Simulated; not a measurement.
# RbScS2Se, PBE: a self-consistent calculation at fixed positions

Program: an electronic-structure code (development build), plane waves with its own PAW datasets. The cell is a crystal's, with a point defect. It was generated, and needn't be a real material.

## Input

Lengths are in Å, energies in eV and positions fractional. Keys for the starting density, mixing and convergence are left out.

```yaml
crystal:
  lattice:
    - [2.047469, 3.612396, -0.015095]
    - [-2.078172, 3.630122, -0.025893]
    - [0.031526, -2.460832, 8.194342]
  atoms:
    - { symbol: Rb, position: [0.954037, 0.000624, 0.994336] }
    - { symbol: Sc, position: [0.431526, 0.586589, 0.510325] }
    - { symbol: S, position: [0.234018, 0.246635, 0.679554] }
    - { symbol: S, position: [0.790656, 0.737734, 0.318014] }
    - { symbol: Se, position: [0.169752, 0.106226, 0.391015] }
kpoints:
  mp_grid: { grid: [5, 5, 3], shift: [0.0, 0.5, 0.5] }
magnetization:
  spin_polarized: false
scf:
  occupations: { method: fermi_dirac, width: 0.1124 }
  lower_state_search: "off"
hamiltonian:
  pseudopotentials: { kind: paw }
  xc: pbe
basis:
  ecutwfc: 420
```

## Result

- Free energy: -12677.9967 eV per cell, -2535.5993 eV per atom (its zero depends on the PAW datasets)
- Energy extrapolated to zero smearing: -12677.9316 eV per cell
- Valence electrons: 48
- k-points at the start of the run: 38
- Spin: not polarised

Electrons near each atom are the smooth valence density's integral over a sphere (radii in Å: Rb 1.40, Sc 1.40, S 1.32, Se 1.40). The spheres may overlap, only waves up to 11 Å⁻¹ are summed, and the values aren't ionic charges.

| Atom | Electrons |
|---|---|
| Rb 1 | 7.47 |
| Sc 2 | 9.91 |
| S 3 | 5.39 |
| S 4 | 5.45 |
| Se 5 | 15.55 |

Long-wave Fourier components of the smooth valence density, as its integral over the cell times exp(-iG·r), in electrons:

| h k l | d, Å | Re | Im |
|---|---|---|---|
| 0 0 1 | 8.180 | -18.4 | -8.60 |
| 0 0 2 | 4.090 | 10.8 | 11.8 |
| 1 1 -1 | 3.588 | 8.64 | 9.57 |
| 0 1 0 | 3.555 | 8.13 | -3.75 |
| 1 0 0 | 3.534 | 5.23 | -12.2 |
| 1 1 0 | 3.462 | 3.37 | -10.9 |
| 0 1 -1 | 3.462 | 2.70 | 7.77 |
| 1 0 -1 | 3.430 | 6.84 | 16.7 |
| 1 1 -2 | 3.134 | 4.04 | 0.41 |
| 0 1 1 | 3.090 | 3.72 | -3.54 |
| 1 0 1 | 3.085 | 4.49 | 7.63 |
| 0 1 -2 | 2.916 | -2.54 | -7.06 |
| 1 1 1 | 2.898 | -4.93 | 11.4 |
| 1 0 -2 | 2.889 | -6.44 | -9.66 |

This state isn't known to be the ground state.
